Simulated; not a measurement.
# V4Bi4, PBE +U with spin-orbit coupling: a self-consistent calculation at fixed positions

Program: an electronic-structure code (development build), plane waves with its own PAW datasets. The cell is a known structure type with other elements put in, at an estimated volume. It was generated, and needn't be a real material.

## Input

Lengths are in Å, energies in eV and positions fractional. Keys for the starting density, mixing and convergence are left out.

```yaml
crystal:
  lattice:
    - [4.09798413, 0.0, 0.0]
    - [-4.09798513, 7.09792179, 0.0]
    - [0.0, 0.0, 5.66851122]
  atoms:
    - { symbol: V, position: [0.0, 0.0, 0.0], spin: 2, spin_axis: [1.0, 0.0, 0.0] }
    - { symbol: V, position: [0.0, 0.5, 0.0], spin: 2, spin_axis: [1.0, 0.0, 0.0] }
    - { symbol: V, position: [0.0, 0.0, 0.5], spin: 2, spin_axis: [1.0, 0.0, 0.0] }
    - { symbol: V, position: [0.0, 0.5, 0.5], spin: 2, spin_axis: [1.0, 0.0, 0.0] }
    - { symbol: Bi, position: [0.33333, 0.333335, 0.25] }
    - { symbol: Bi, position: [0.33333, 0.833335, 0.25] }
    - { symbol: Bi, position: [0.66666, 0.166665, 0.75] }
    - { symbol: Bi, position: [0.66666, 0.666665, 0.75] }
kpoints:
  mp_grid: { grid: [5, 3, 3], shift: [0.5, 0.0, 0.0] }
magnetization:
  noncollinear: true
  spin_orbit: true
scf:
  occupations: { method: fermi_dirac }
hamiltonian:
  pseudopotentials: { kind: paw_fr }
  xc: pbe
  hubbard:
    projectors: all-electron-ortho-atomic
    sites: [{ species: V, l: d, u_eff: 4.93 }]
basis:
  ecutwfc: 420
```

## Result

- Free energy: -61387.6001 eV per cell, -7673.4500 eV per atom (its zero depends on the PAW datasets)
- Energy extrapolated to zero smearing: -61387.5564 eV per cell
- Valence electrons: 112
- k-points at the start of the run: 45 (the crystal's symmetry wasn't imposed)
- Spin: spinor wavefunctions
- Total spin moment of the cell: about (0.0, 0.0, 0.0) μB

Electrons near each atom are the smooth valence density's integral over a sphere (radii in Å: V 1.40, Bi 1.40). The spheres may overlap, only waves up to 11 Å⁻¹ are summed, and the values aren't ionic charges. The spin moments are the program's own, under a smooth weight round each atom that overlaps its neighbours', so an atom can show some of a neighbour's spin and they needn't add up to the total.

| Atom | Electrons | Spin moment (x, y, z), μB |
|---|---|---|
| V 1 | 12.23 | -0.01, 0.06, 2.52 |
| V 2 | 12.23 | 0.01, -0.06, -2.52 |
| V 3 | 12.23 | -0.01, 0.06, -2.52 |
| V 4 | 12.23 | 0.01, -0.06, 2.52 |
| Bi 5 | 13.21 | 0.00, 0.01, 0.00 |
| Bi 6 | 13.21 | 0.00, -0.01, 0.00 |
| Bi 7 | 13.21 | 0.00, -0.01, 0.00 |
| Bi 8 | 13.21 | 0.00, 0.01, 0.00 |

Eigenvalues of the Hubbard occupation matrices (spin and orbital together):

- V 1 3d: 0.03 0.03 0.07 0.10 0.11 0.35 0.40 0.92 0.94 0.96
- V 2 3d: 0.03 0.03 0.07 0.10 0.11 0.35 0.40 0.92 0.94 0.96
- V 3 3d: 0.03 0.03 0.07 0.10 0.11 0.35 0.40 0.92 0.94 0.96
- V 4 3d: 0.03 0.03 0.07 0.10 0.11 0.35 0.40 0.92 0.94 0.96

Long-wave Fourier components of the smooth valence density, as its integral over the cell times exp(-iG·r), in electrons:

| h k l | d, Å | Re | Im |
|---|---|---|---|
| 0 2 0 | 3.549 | 18.8 | 0.00 |
| 1 -2 0 | 3.549 | 18.7 | 0.00 |
| 1 0 0 | 3.549 | 18.7 | 0.00 |
| 0 2 1 | 3.008 | 27.5 | 0.00 |
| 0 2 -1 | 3.008 | -27.5 | 0.00 |
| 1 -2 1 | 3.008 | 27.5 | 0.00 |
| 1 -2 -1 | 3.008 | -27.5 | 0.00 |
| 1 0 1 | 3.008 | -27.5 | 0.00 |
| 1 0 -1 | 3.008 | 27.5 | 0.00 |
| 0 0 2 | 2.834 | 2.16 | 0.00 |
| 0 2 2 | 2.215 | 36.3 | 0.00 |
| 0 2 -2 | 2.215 | 36.3 | 0.00 |
| 1 -2 2 | 2.215 | 36.2 | 0.00 |
| 1 -2 -2 | 2.215 | 36.2 | 0.00 |

This state isn't known to be the ground state.
